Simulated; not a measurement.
# WI, PBE: a self-consistent calculation at fixed positions

Program: an electronic-structure code (development build), plane waves with its own PAW datasets. The system is an isolated atom, molecule or cluster in a periodic box.

## Input

Lengths are in Å, energies in eV and positions fractional. Keys for the starting density, mixing and convergence are left out.

```yaml
crystal:
  lattice:
    - [14.809956, 0.0, 0.0]
    - [0.0, 14.618997, 0.0]
    - [0.0, 0.0, 12.581236]
  atoms:
    - { symbol: W, position: [0.387781151, 0.60772124, 0.548610196], spin: 4.0 }
    - { symbol: I, position: [0.612218849, 0.39227876, 0.451389804], spin: 1.0 }
kpoints:
  mp_grid: { grid: [1, 1, 1], shift: [0.0, 0.0, 0.0] }
magnetization:
  spin_polarized: true
scf:
  occupations: { method: fermi_dirac }
hamiltonian:
  pseudopotentials: { kind: paw }
  xc: pbe
basis:
  ecutwfc: 420
```

## Result

- Free energy: -17888.7672 eV per cell, -8944.3836 eV per atom (its zero depends on the PAW datasets)
- Energy extrapolated to zero smearing: -17888.6323 eV per cell
- Valence electrons: 31
- k-points at the start of the run: 1
- Spin: collinear
- Total spin moment of the cell: about 5.0 μB

Electrons near each atom are the smooth valence density's integral over a sphere (radii in Å: W 1.40, I 1.40). The spheres may overlap, only waves up to 11 Å⁻¹ are summed, and the values aren't ionic charges. The spin moments are the program's own, from other spheres that don't overlap.

| Atom | Electrons | Spin moment, μB |
|---|---|---|
| W 1 | 11.94 | 5.27 |
| I 2 | 14.96 | -0.56 |

Long-wave Fourier components of the smooth valence density, as its integral over the cell times exp(-iG·r), in electrons:

| h k l | d, Å | Re | Im |
|---|---|---|---|
| 1 0 0 | 14.810 | -22.9 | 2.28 |
| 0 1 0 | 14.619 | -23.5 | -2.20 |
| 0 0 1 | 12.581 | -28.4 | -1.05 |
| 1 1 0 | 10.404 | 29.2 | -0.10 |
| 1 -1 0 | 10.404 | 5.50 | -3.41 |
| 1 0 1 | 9.588 | 26.7 | -1.33 |
| 1 0 -1 | 9.588 | 15.4 | -2.91 |
| 0 1 1 | 9.536 | 16.1 | 2.85 |
| 0 1 -1 | 9.536 | 27.0 | 1.24 |
| 1 1 1 | 8.018 | -27.1 | -0.92 |
| 1 1 -1 | 8.018 | -26.6 | 1.10 |
| 1 -1 1 | 8.018 | -13.4 | 2.96 |
| 1 -1 -1 | 8.018 | 3.26 | 3.38 |
| 2 0 0 | 7.405 | 4.44 | -3.30 |

This state isn't known to be the ground state.
